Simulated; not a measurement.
# Ca2C2O6S, PBE: a self-consistent calculation at fixed positions

Program: an electronic-structure code (development build), plane waves with its own PAW datasets. The cell is a crystal's, with a point defect. It was generated, and needn't be a real material.

## Input

Lengths are in Å, energies in eV and positions fractional. Keys for the starting density, mixing and convergence are left out.

```yaml
crystal:
  lattice:
    - [2.640063, 4.611103, 0.083249]
    - [-2.616309, 4.597389, 0.110861]
    - [-0.039379, -2.941806, 5.989205]
  atoms:
    - { symbol: Ca, position: [0.998709, 0.000736, 0.997303] }
    - { symbol: Ca, position: [0.496626, 0.506122, 0.501112] }
    - { symbol: C, position: [0.256979, 0.248287, 0.748357] }
    - { symbol: C, position: [0.755088, 0.746225, 0.2575] }
    - { symbol: O, position: [0.508929, 0.990668, 0.751209] }
    - { symbol: O, position: [0.259122, 0.505434, 0.750831] }
    - { symbol: O, position: [0.984545, 0.25365, 0.752442] }
    - { symbol: O, position: [0.485515, 0.016338, 0.245249] }
    - { symbol: O, position: [0.755954, 0.49056, 0.252783] }
    - { symbol: O, position: [0.008337, 0.75369, 0.243218] }
    - { symbol: S, position: [0.921178, 0.718376, 0.534476] }
kpoints:
  mp_grid: { grid: [4, 4, 3], shift: [0.0, 0.5, 0.0] }
magnetization:
  spin_polarized: false
scf:
  occupations: { method: fermi_dirac, width: 0.0267 }
  lower_state_search: "off"
hamiltonian:
  pseudopotentials: { kind: paw }
  xc: pbe
total_charge: 1
basis:
  ecutwfc: 420
```

## Result

- Free energy: -8447.2315 eV per cell, -767.9301 eV per atom (its zero depends on the PAW datasets)
- Energy extrapolated to zero smearing: -8447.2177 eV per cell
- Valence electrons: 69
- k-points at the start of the run: 24
- Spin: not polarised

Electrons near each atom are the smooth valence density's integral over a sphere (radii in Å: Ca 1.40, C 1.06, O 0.95, S 1.32). The spheres may overlap, only waves up to 11 Å⁻¹ are summed, and the values aren't ionic charges.

| Atom | Electrons |
|---|---|
| Ca 1 | 8.34 |
| Ca 2 | 8.40 |
| C 3 | 4.96 |
| C 4 | 5.27 |
| O 5 | 5.81 |
| O 6 | 5.84 |
| O 7 | 5.69 |
| O 8 | 5.71 |
| O 9 | 5.82 |
| O 10 | 5.77 |
| S 11 | 5.68 |

Long-wave Fourier components of the smooth valence density, as its integral over the cell times exp(-iG·r), in electrons:

| h k l | d, Å | Re | Im |
|---|---|---|---|
| 0 0 1 | 6.050 | -4.43 | 1.18 |
| 1 0 0 | 4.449 | 3.35 | 1.87 |
| 0 1 0 | 4.448 | -0.68 | 3.88 |
| 1 1 -1 | 4.416 | 2.79 | -2.55 |
| 1 1 0 | 4.175 | -2.88 | 2.98 |
| 1 0 -1 | 4.066 | -2.68 | -1.81 |
| 0 1 -1 | 4.021 | 1.27 | -3.55 |
| 0 1 1 | 3.263 | 24.7 | -3.34 |
| 1 0 1 | 3.241 | 21.3 | -1.49 |
| 1 1 -2 | 3.165 | 20.8 | 0.85 |
| 0 0 2 | 3.025 | -17.1 | -1.05 |
| 1 1 1 | 2.910 | 1.23 | -1.37 |
| 1 0 -2 | 2.827 | 1.89 | 1.45 |
| 0 1 -2 | 2.798 | -1.68 | 2.47 |

This state isn't known to be the ground state.
